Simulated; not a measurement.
# Ge4Fe4Mn2As2Li2, a composed functional: a self-consistent calculation at fixed positions

Program: an electronic-structure code (development build), plane waves with its own PAW datasets. The cell is a stack of two films. It was generated, and needn't be a real material.

## Input

Lengths are in Å, energies in eV and positions fractional. Keys for the starting density, mixing and convergence are left out.

```yaml
crystal:
  lattice:
    - [4.400043, 0.025441, 0.013523]
    - [-0.040179, -7.125641, 0.012111]
    - [0.022922, -0.012999, 7.547324]
  atoms:
    - { symbol: Ge, position: [0.752456, 0.974511, 0.045566] }
    - { symbol: Ge, position: [0.595599, 0.049355, 0.390503] }
    - { symbol: Ge, position: [0.263269, 0.208587, 0.087234] }
    - { symbol: Ge, position: [0.078942, 0.623518, 0.182689] }
    - { symbol: Fe, position: [0.071156, 0.971279, 0.274978] }
    - { symbol: Fe, position: [0.263868, 0.349531, 0.3919] }
    - { symbol: Fe, position: [0.540679, 0.732527, 0.27582] }
    - { symbol: Fe, position: [0.787575, 0.331039, 0.174486] }
    - { symbol: Mn, position: [0.277759, 0.767928, 0.520431] }
    - { symbol: Mn, position: [0.792541, 0.919112, 0.7542] }
    - { symbol: As, position: [0.80175, 0.260732, 0.863119] }
    - { symbol: As, position: [0.282662, 0.755179, 0.859093] }
    - { symbol: Li, position: [0.297033, 0.433964, 0.753522] }
    - { symbol: Li, position: [0.780755, 0.279556, 0.525554] }
kpoints:
  mp_grid: { grid: [4, 3, 3], shift: [0.0, 0.5, 0.5] }
magnetization:
  spin_polarized: false
scf:
  occupations: { method: fermi_dirac, width: 0.1469 }
  lower_state_search: "off"
hamiltonian:
  pseudopotentials: { kind: paw }
  xc: { exchange: { rpbe: 0.68, slater: 0.32 }, correlation: vwn5 }
basis:
  ecutwfc: 420
```

## Result

- Free energy: -53053.6540 eV per cell, -3789.5467 eV per atom (its zero depends on the PAW datasets)
- Energy extrapolated to zero smearing: -53052.9309 eV per cell
- Valence electrons: 186
- k-points at the start of the run: 19
- Spin: not polarised

Electrons near each atom are the smooth valence density's integral over a sphere (radii in Å: Ge 1.40, Fe 1.40, Mn 1.40, As 1.40, Li 1.40). The spheres may overlap, only waves up to 11 Å⁻¹ are summed, and the values aren't ionic charges.

| Atom | Electrons |
|---|---|
| Ge 1 | 13.38 |
| Ge 2 | 13.27 |
| Ge 3 | 13.21 |
| Ge 4 | 13.12 |
| Fe 5 | 16.10 |
| Fe 6 | 15.50 |
| Fe 7 | 15.94 |
| Fe 8 | 15.86 |
| Mn 9 | 14.45 |
| Mn 10 | 14.43 |
| As 11 | 14.23 |
| As 12 | 14.07 |
| Li 13 | 2.78 |
| Li 14 | 3.25 |

Long-wave Fourier components of the smooth valence density, as its integral over the cell times exp(-iG·r), in electrons:

| h k l | d, Å | Re | Im |
|---|---|---|---|
| 0 0 1 | 7.547 | 10.9 | -43.0 |
| 0 1 0 | 7.125 | 26.5 | 4.01 |
| 0 1 1 | 5.190 | -6.97 | -8.09 |
| 0 1 -1 | 5.172 | 10.9 | -15.5 |
| 1 0 0 | 4.400 | 3.30 | -2.25 |
| 1 0 1 | 3.811 | 5.01 | 19.5 |
| 1 0 -1 | 3.791 | 25.8 | 20.5 |
| 0 0 2 | 3.774 | -24.7 | 17.0 |
| 1 -1 0 | 3.763 | -21.6 | 30.3 |
| 1 1 0 | 3.725 | 20.0 | 13.5 |
| 0 2 0 | 3.563 | -29.1 | 22.3 |
| 1 -1 1 | 3.372 | -10.0 | -10.6 |
| 1 -1 -1 | 3.363 | 5.05 | 8.03 |
| 1 1 1 | 3.349 | -4.56 | 13.1 |

This state isn't known to be the ground state.
